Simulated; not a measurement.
# SnErPd4Si4, PBE: a self-consistent calculation at fixed positions

Program: an electronic-structure code (development build), plane waves with its own PAW datasets. The cell is a crystal's, with a point defect. It was generated, and needn't be a real material.

## Input

Lengths are in Å, energies in eV and positions fractional. Keys for the starting density, mixing and convergence are left out.

```yaml
crystal:
  lattice:
    - [-1.987046, 5.999111, 4.802214]
    - [3.99475, -0.003708, 0.01318]
    - [1.97963, 1.996189, -4.800917]
  atoms:
    - { symbol: Sn, position: [0.00634, 0.965393, 0.030718] }
    - { symbol: Er, position: [0.502127, 0.008832, 0.462539] }
    - { symbol: Pd, position: [0.356775, 0.204667, 0.876741] }
    - { symbol: Pd, position: [0.893297, 0.308455, 0.358663] }
    - { symbol: Pd, position: [0.134033, 0.79332, 0.595194] }
    - { symbol: Pd, position: [0.606438, 0.779923, 0.088157] }
    - { symbol: Si, position: [0.169256, 0.346173, 0.41608] }
    - { symbol: Si, position: [0.65092, 0.427179, 0.868651] }
    - { symbol: Si, position: [0.307153, 0.63878, 0.037906] }
    - { symbol: Si, position: [0.827511, 0.614441, 0.572152] }
kpoints:
  mp_grid: { grid: [3, 5, 4], shift: [0.5, 0.5, 0.0] }
magnetization:
  spin_polarized: false
scf:
  occupations: { method: fermi_dirac }
  lower_state_search: "off"
hamiltonian:
  pseudopotentials: { kind: paw }
  xc: pbe
basis:
  ecutwfc: 420
```

## Result

- Free energy: -48546.5777 eV per cell, -4854.6578 eV per atom (its zero depends on the PAW datasets)
- Energy extrapolated to zero smearing: -48546.2483 eV per cell
- Valence electrons: 124
- k-points at the start of the run: 31
- Spin: not polarised

Electrons near each atom are the smooth valence density's integral over a sphere (radii in Å: Sn 1.40, Er 1.40, Pd 1.40, Si 1.40). The spheres may overlap, only waves up to 11 Å⁻¹ are summed, and the values aren't ionic charges.

| Atom | Electrons |
|---|---|
| Sn 1 | 12.27 |
| Er 2 | 20.12 |
| Pd 3 | 18.03 |
| Pd 4 | 17.89 |
| Pd 5 | 18.06 |
| Pd 6 | 17.78 |
| Si 7 | 4.71 |
| Si 8 | 3.90 |
| Si 9 | 4.41 |
| Si 10 | 3.87 |

Long-wave Fourier components of the smooth valence density, as its integral over the cell times exp(-iG·r), in electrons:

| h k l | d, Å | Re | Im |
|---|---|---|---|
| 1 0 0 | 7.383 | -6.92 | -5.38 |
| 0 0 1 | 5.000 | -5.66 | -5.94 |
| 1 0 -1 | 4.808 | -30.3 | 3.85 |
| 0 1 0 | 3.698 | 25.8 | 2.13 |
| 2 0 0 | 3.692 | 23.7 | -2.00 |
| 1 0 1 | 3.691 | 14.5 | -0.78 |
| 1 -1 -1 | 3.680 | 19.2 | -3.19 |
| 1 -1 0 | 3.519 | -11.2 | -6.69 |
| 0 1 1 | 3.507 | -3.20 | 3.59 |
| 2 0 -1 | 3.466 | -8.08 | 12.9 |
| 1 1 0 | 3.128 | -12.6 | -7.62 |
| 2 -1 -1 | 3.115 | -3.49 | 1.93 |
| 2 -1 0 | 2.828 | -18.5 | -8.42 |
| 1 1 1 | 2.823 | -17.5 | 2.67 |

This state isn't known to be the ground state.
